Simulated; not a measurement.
# Mg3Zn3Ce3, PBE: a self-consistent calculation at fixed positions

Program: an electronic-structure code (development build), plane waves with its own PAW datasets. The cell is a known structure type with other elements put in, then strained and with its atoms displaced. It was generated, and needn't be a real material.

## Input

Lengths are in Å, energies in eV and positions fractional. Keys for the starting density, mixing and convergence are left out.

```yaml
crystal:
  lattice:
    - [3.71007, 6.12269, 0.071382]
    - [-3.801595, 6.175532, 0.095047]
    - [-0.014483, 0.058806, 4.263014]
  atoms:
    - { symbol: Mg, position: [0.754197, 0.226334, 0.524206] }
    - { symbol: Mg, position: [0.249037, 0.99554, 0.470978] }
    - { symbol: Mg, position: [0.038306, 0.703586, 0.459535] }
    - { symbol: Zn, position: [0.995797, 0.01347, 0.915079] }
    - { symbol: Zn, position: [0.698875, 0.680055, 0.536354] }
    - { symbol: Zn, position: [0.38465, 0.298611, 0.548365] }
    - { symbol: Ce, position: [0.425233, 0.607348, 0.963096] }
    - { symbol: Ce, position: [0.592657, 0.010842, 0.921716] }
    - { symbol: Ce, position: [0.071198, 0.429365, 0.049105] }
kpoints:
  mp_grid: { grid: [3, 3, 4], shift: [0.0, 0.5, 0.0] }
magnetization:
  spin_polarized: false
scf:
  occupations: { method: fermi_dirac }
  lower_state_search: "off"
hamiltonian:
  pseudopotentials: { kind: paw }
  xc: pbe
basis:
  ecutwfc: 420
```

## Result

- Free energy: -35453.7602 eV per cell, -3939.3067 eV per atom (its zero depends on the PAW datasets)
- Energy extrapolated to zero smearing: -35453.4329 eV per cell
- Valence electrons: 102
- k-points at the start of the run: 19
- Spin: not polarised

Electrons near each atom are the smooth valence density's integral over a sphere (radii in Å: Mg 1.40, Zn 1.40, Ce 1.40). The spheres may overlap, only waves up to 11 Å⁻¹ are summed, and the values aren't ionic charges.

| Atom | Electrons |
|---|---|
| Mg 1 | 9.20 |
| Mg 2 | 9.09 |
| Mg 3 | 9.24 |
| Zn 4 | 11.39 |
| Zn 5 | 11.42 |
| Zn 6 | 11.71 |
| Ce 7 | 9.38 |
| Ce 8 | 9.52 |
| Ce 9 | 9.45 |

Long-wave Fourier components of the smooth valence density, as its integral over the cell times exp(-iG·r), in electrons:

| h k l | d, Å | Re | Im |
|---|---|---|---|
| 0 1 0 | 6.451 | 4.23 | -0.27 |
| 1 0 0 | 6.369 | 0.52 | -1.92 |
| 1 1 0 | 6.147 | -0.34 | 6.76 |
| 0 0 1 | 4.262 | -14.4 | 11.0 |
| 1 -1 0 | 3.756 | 8.19 | -4.45 |
| 1 2 0 | 3.619 | 19.6 | -10.3 |
| 0 1 1 | 3.588 | 6.32 | 6.30 |
| 2 1 0 | 3.576 | 9.85 | 1.84 |
| 1 0 1 | 3.557 | 0.58 | -8.01 |
| 1 1 1 | 3.548 | 4.77 | 3.07 |
| 1 0 -1 | 3.528 | 10.6 | 2.15 |
| 0 1 -1 | 3.524 | 0.73 | -5.05 |
| 1 1 -1 | 3.458 | 8.32 | -5.21 |
| 0 2 0 | 3.225 | -0.61 | -10.8 |

This state isn't known to be the ground state.
